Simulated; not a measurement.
# Si2Al3Dy2, PBE +U: a self-consistent calculation at fixed positions

Program: an electronic-structure code (development build), plane waves with its own PAW datasets. The cell matches entry 1535329 of the Crystallography Open Database, at 1.039 times its volume per atom.

## Input

Lengths are in Å, energies in eV and positions fractional. Keys for the starting density, mixing and convergence are left out.

```yaml
crystal:
  lattice:
    - [5.12642206, 2.03739169, 0.0]
    - [5.12642206, -2.03739169, 0.0]
    - [1.26559241, 0.0, -6.5376922]
  atoms:
    - { symbol: Si, position: [0.0933, 0.0933, 0.3604], spin: 0.0 }
    - { symbol: Si, position: [0.9067, 0.9067, 0.6396], spin: 0.0 }
    - { symbol: Al, position: [0.3055, 0.3055, 0.8658], spin: 0.0 }
    - { symbol: Al, position: [0.6945, 0.6945, 0.1342], spin: 0.0 }
    - { symbol: Dy, position: [0.61961, 0.61961, 0.67754], spin: 5.0 }
    - { symbol: Dy, position: [0.38039, 0.38039, 0.32246], spin: -5.0 }
    - { symbol: Al, position: [0.0, 0.0, 0.0], spin: 0.0 }
kpoints:
  mp_grid: { grid: [5, 5, 3], shift: [0.5, 0.5, 0.0] }
magnetization:
  spin_polarized: true
scf:
  occupations: { method: gaussian, width: 0.1266 }
hamiltonian:
  pseudopotentials: { kind: paw }
  xc: pbe
  hubbard:
    projectors: all-electron-ortho-atomic
    sites: [{ species: Dy, l: f, u_eff: 2.35 }]
basis:
  ecutwfc: 420
```

## Result

- Free energy: -24097.6564 eV per cell, -3442.5223 eV per atom (its zero depends on the PAW datasets)
- Energy extrapolated to zero smearing: -24097.6354 eV per cell
- Valence electrons: 57
- k-points at the start of the run: 24
- Spin: collinear
- Total spin moment of the cell: about 0.0 μB

Electrons near each atom are the smooth valence density's integral over a sphere (radii in Å: Si 1.40, Al 1.40, Dy 1.40). The spheres may overlap, only waves up to 11 Å⁻¹ are summed, and the values aren't ionic charges. The spin moments are the program's own, from other spheres that don't overlap.

| Atom | Electrons | Spin moment, μB |
|---|---|---|
| Si 1 | 3.49 | 0.00 |
| Si 2 | 3.49 | 0.00 |
| Al 3 | 2.07 | 0.00 |
| Al 4 | 2.07 | 0.00 |
| Dy 5 | 17.86 | 4.90 |
| Dy 6 | 17.86 | -4.90 |
| Al 7 | 2.04 | 0.00 |

Long-wave Fourier components of the smooth valence density, as its integral over the cell times exp(-iG·r), in electrons:

| h k l | d, Å | Re | Im |
|---|---|---|---|
| 0 0 1 | 6.538 | -14.5 | 0.00 |
| 1 1 0 | 5.033 | 3.31 | 0.00 |
| 1 1 1 | 4.414 | 21.4 | 0.00 |
| 0 1 0 | 3.777 | -17.8 | 0.00 |
| 1 0 0 | 3.777 | -17.8 | 0.00 |
| 1 1 -1 | 3.666 | -23.9 | 0.00 |
| 0 1 1 | 3.376 | -9.26 | 0.00 |
| 1 0 1 | 3.376 | -9.26 | 0.00 |
| 0 0 2 | 3.269 | -16.2 | 0.00 |
| 0 1 -1 | 3.174 | 23.5 | 0.00 |
| 1 0 -1 | 3.174 | 23.5 | 0.00 |
| 1 1 2 | 3.016 | -19.0 | 0.00 |
| 2 1 0 | 2.590 | 14.2 | 0.00 |
| 1 2 0 | 2.590 | 14.2 | 0.00 |

This state isn't known to be the ground state. An open f shell has many self-consistent states, and a run often ends in a higher one.
